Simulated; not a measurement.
# CaGe2Au2, PBE: a self-consistent calculation at fixed positions

Program: an electronic-structure code (development build), plane waves with its own PAW datasets. The cell is a crystal's, with a point defect. It was generated, and needn't be a real material.

## Input

Lengths are in Å, energies in eV and positions fractional. Keys for the starting density, mixing and convergence are left out.

```yaml
crystal:
  lattice:
    - [-0.029944, 4.355561, 0.039841]
    - [4.350887, -0.029944, 0.127428]
    - [2.01334, 2.116807, -4.900446]
  atoms:
    - { symbol: Ca, position: [0.071186, 0.0231, 0.014457] }
    - { symbol: Ge, position: [0.781268, 0.224374, 0.519121] }
    - { symbol: Au, position: [0.29127, 0.748871, 0.545479] }
    - { symbol: Ge, position: [0.410523, 0.381772, 0.258367] }
    - { symbol: Au, position: [0.652961, 0.586385, 0.780634] }
kpoints:
  mp_grid: { grid: [5, 5, 4], shift: [0.0, 0.5, 0.5] }
magnetization:
  spin_polarized: false
scf:
  occupations: { method: fermi_dirac, width: 0.0185 }
  lower_state_search: "off"
hamiltonian:
  pseudopotentials: { kind: paw }
  xc: pbe
basis:
  ecutwfc: 420
```

## Result

- Free energy: -36706.1338 eV per cell, -7341.2268 eV per atom (its zero depends on the PAW datasets)
- Energy extrapolated to zero smearing: -36706.1319 eV per cell
- Valence electrons: 76
- k-points at the start of the run: 50
- Spin: not polarised

Electrons near each atom are the smooth valence density's integral over a sphere (radii in Å: Ca 1.40, Ge 1.40, Au 1.40). The spheres may overlap, only waves up to 11 Å⁻¹ are summed, and the values aren't ionic charges.

| Atom | Electrons |
|---|---|
| Ca 1 | 8.48 |
| Ge 2 | 13.17 |
| Au 3 | 18.21 |
| Ge 4 | 13.28 |
| Au 5 | 18.34 |

Long-wave Fourier components of the smooth valence density, as its integral over the cell times exp(-iG·r), in electrons:

| h k l | d, Å | Re | Im |
|---|---|---|---|
| 0 0 1 | 4.977 | -16.9 | 8.71 |
| 0 1 0 | 4.071 | -12.1 | 2.26 |
| 1 0 0 | 4.018 | -12.9 | -0.17 |
| 1 0 1 | 3.962 | -8.60 | 2.07 |
| 0 1 1 | 3.899 | -14.3 | -6.17 |
| 1 -1 0 | 3.098 | 5.24 | -1.73 |
| 1 1 1 | 3.054 | 5.50 | -0.50 |
| 0 1 -1 | 2.715 | 15.8 | 1.88 |
| 1 1 0 | 2.669 | 26.4 | -7.48 |
| 1 -1 1 | 2.665 | 25.4 | -11.7 |
| 1 0 -1 | 2.664 | 16.1 | -0.16 |
| 1 0 2 | 2.615 | 10.4 | -7.74 |
| 1 -1 -1 | 2.597 | 22.3 | -4.00 |
| 0 1 2 | 2.565 | 22.2 | -4.60 |

This state isn't known to be the ground state.
